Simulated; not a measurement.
# Zn4Tb2Si4, PBE +U: a self-consistent calculation at fixed positions

Program: an electronic-structure code (development build), plane waves with its own PAW datasets. The cell is a known structure type with other elements put in, at an estimated volume. It was generated, and needn't be a real material.

## Input

Lengths are in Å, energies in eV and positions fractional. Keys for the starting density, mixing and convergence are left out.

```yaml
crystal:
  lattice:
    - [4.10633245, 4.10633245, 0.0]
    - [-4.10633245, 4.10633245, 0.0]
    - [2.05316622, 2.05316622, -4.73501419]
  atoms:
    - { symbol: Zn, position: [0.0, 0.75, 0.5] }
    - { symbol: Zn, position: [0.5, 0.25, 0.5] }
    - { symbol: Zn, position: [0.0, 0.25, 0.5] }
    - { symbol: Zn, position: [0.5, 0.75, 0.5] }
    - { symbol: Tb, position: [0.0, 0.0, 0.0], spin: 6.0 }
    - { symbol: Tb, position: [0.5, 0.5, 0.0], spin: -6.0 }
    - { symbol: Si, position: [0.371, 0.0, 0.258] }
    - { symbol: Si, position: [0.871, 0.5, 0.258] }
    - { symbol: Si, position: [0.129, 0.5, 0.742] }
    - { symbol: Si, position: [0.629, 0.0, 0.742] }
kpoints:
  mp_grid: { grid: [4, 3, 4], shift: [0.0, 0.0, 0.0] }
magnetization:
  spin_polarized: true
scf:
  occupations: { method: gaussian, width: 0.2941 }
hamiltonian:
  pseudopotentials: { kind: paw }
  xc: pbe
  hubbard:
    projectors: all-electron-ortho-atomic
    sites: [{ species: Tb, l: f, u_eff: 6.15 }]
basis:
  ecutwfc: 420
```

## Result

- Free energy: -35707.7430 eV per cell, -3570.7743 eV per atom (its zero depends on the PAW datasets)
- Energy extrapolated to zero smearing: -35707.6588 eV per cell
- Valence electrons: 102
- k-points at the start of the run: 26 (the crystal's symmetry wasn't imposed)
- Spin: collinear
- Total spin moment of the cell: about 0.0 μB

Electrons near each atom are the smooth valence density's integral over a sphere (radii in Å: Zn 1.40, Tb 1.40, Si 1.40). The spheres may overlap, only waves up to 11 Å⁻¹ are summed, and the values aren't ionic charges. The spin moments are the program's own, from other spheres that don't overlap.

| Atom | Electrons | Spin moment, μB |
|---|---|---|
| Zn 1 | 11.80 | 0.00 |
| Zn 2 | 11.80 | 0.00 |
| Zn 3 | 11.80 | 0.00 |
| Zn 4 | 11.80 | 0.00 |
| Tb 5 | 16.75 | 6.09 |
| Tb 6 | 16.75 | -6.09 |
| Si 7 | 3.67 | 0.00 |
| Si 8 | 3.67 | 0.00 |
| Si 9 | 3.67 | 0.00 |
| Si 10 | 3.67 | 0.00 |

Long-wave Fourier components of the smooth valence density, as its integral over the cell times exp(-iG·r), in electrons:

| h k l | d, Å | Re | Im |
|---|---|---|---|
| 0 0 1 | 4.735 | -11.3 | 0.00 |
| 1 1 0 | 3.767 | 21.7 | 0.00 |
| 1 -1 0 | 3.767 | 21.7 | 0.00 |
| 1 1 1 | 3.767 | 21.7 | 0.00 |
| 1 -1 1 | 3.767 | 21.7 | 0.00 |
| 0 2 0 | 2.904 | -6.94 | 0.00 |
| 2 0 1 | 2.904 | -6.90 | 0.00 |
| 1 1 -1 | 2.503 | 21.2 | 0.00 |
| 1 -1 -1 | 2.503 | 21.2 | 0.00 |
| 1 1 2 | 2.503 | 21.2 | 0.00 |
| 1 -1 2 | 2.503 | 21.2 | 0.00 |
| 2 0 0 | 2.475 | 49.0 | 0.00 |
| 0 2 1 | 2.475 | 49.0 | 0.00 |
| 0 2 -1 | 2.475 | 49.0 | 0.00 |

This state isn't known to be the ground state. An open f shell has many self-consistent states, and a run often ends in a higher one.
